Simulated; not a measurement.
# F2Mn2La2Cu2, PBEsol with spin-orbit coupling: a self-consistent calculation at fixed positions

Program: an electronic-structure code (development build), plane waves with its own PAW datasets. The cell is a known structure type with other elements put in, at an estimated volume. It was generated, and needn't be a real material.

## Input

Lengths are in Å, energies in eV and positions fractional. Keys for the starting density, mixing and convergence are left out.

```yaml
crystal:
  lattice:
    - [3.82516, 0.0, 0.0]
    - [0.0, 3.82516, 0.0]
    - [0.0, 0.0, 8.324406]
  atoms:
    - { symbol: F, position: [0.25, 0.75, 0.5] }
    - { symbol: F, position: [0.75, 0.25, 0.5] }
    - { symbol: Mn, position: [0.25, 0.25, 0.1601], spin: 4.5, spin_axis: [0.0, 0.0, 1.0] }
    - { symbol: Mn, position: [0.75, 0.75, 0.8399], spin: 4.5, spin_axis: [0.0, 0.0, 1.0] }
    - { symbol: La, position: [0.25, 0.25, 0.6708] }
    - { symbol: La, position: [0.75, 0.75, 0.3292] }
    - { symbol: Cu, position: [0.25, 0.75, 0.0], spin: 1, spin_axis: [0.0, 0.0, 1.0] }
    - { symbol: Cu, position: [0.75, 0.25, 0.0], spin: 1, spin_axis: [0.0, 0.0, 1.0] }
kpoints:
  mp_grid: { grid: [5, 5, 2], shift: [0.0, 0.0, 0.5] }
magnetization:
  noncollinear: true
  spin_orbit: true
scf:
  occupations: { method: fermi_dirac }
hamiltonian:
  pseudopotentials: { kind: paw_fr }
  xc: pbesol
basis:
  ecutwfc: 420
```

## Result

- Free energy: -34851.7953 eV per cell, -4356.4744 eV per atom (its zero depends on the PAW datasets)
- Energy extrapolated to zero smearing: -34851.6991 eV per cell
- Valence electrons: 104
- k-points at the start of the run: 6
- Spin: spinor wavefunctions
- Total spin moment of the cell: about (0.0, 0.0, 6.7) μB

Electrons near each atom are the smooth valence density's integral over a sphere (radii in Å: F 0.96, Mn 1.40, La 1.40, Cu 1.40). The spheres may overlap, only waves up to 11 Å⁻¹ are summed, and the values aren't ionic charges. The spin moments are the program's own, under a smooth weight round each atom that overlaps its neighbours', so an atom can show some of a neighbour's spin and they needn't add up to the total.

| Atom | Electrons | Spin moment (x, y, z), μB |
|---|---|---|
| F 1 | 6.78 | 0.00, 0.00, 0.00 |
| F 2 | 6.78 | 0.00, 0.00, 0.00 |
| Mn 3 | 14.61 | 0.00, 0.00, 2.96 |
| Mn 4 | 14.61 | 0.00, 0.00, 2.96 |
| La 5 | 8.36 | 0.00, 0.00, -0.02 |
| La 6 | 8.36 | 0.00, 0.00, -0.02 |
| Cu 7 | 19.00 | 0.00, 0.00, 0.24 |
| Cu 8 | 19.00 | 0.00, 0.00, 0.24 |

Long-wave Fourier components of the smooth valence density, as its integral over the cell times exp(-iG·r), in electrons:

| h k l | d, Å | Re | Im |
|---|---|---|---|
| 0 0 1 | 8.324 | 29.3 | 0.00 |
| 0 0 2 | 4.162 | 27.6 | 0.00 |
| 0 1 1 | 3.476 | -10.2 | 0.00 |
| 0 1 -1 | 3.476 | 10.2 | 0.00 |
| 1 0 1 | 3.476 | -10.2 | 0.00 |
| 1 0 -1 | 3.476 | 10.2 | 0.00 |
| 0 1 2 | 2.816 | -24.0 | 0.00 |
| 0 1 -2 | 2.816 | 24.0 | 0.00 |
| 1 0 2 | 2.816 | -24.0 | 0.00 |
| 1 0 -2 | 2.816 | 24.0 | 0.00 |
| 0 0 3 | 2.775 | 4.91 | 0.00 |
| 1 1 0 | 2.705 | 11.9 | 0.00 |
| 1 -1 0 | 2.705 | -11.9 | 0.00 |
| 1 1 1 | 2.572 | 9.82 | 0.00 |

This state isn't known to be the ground state.
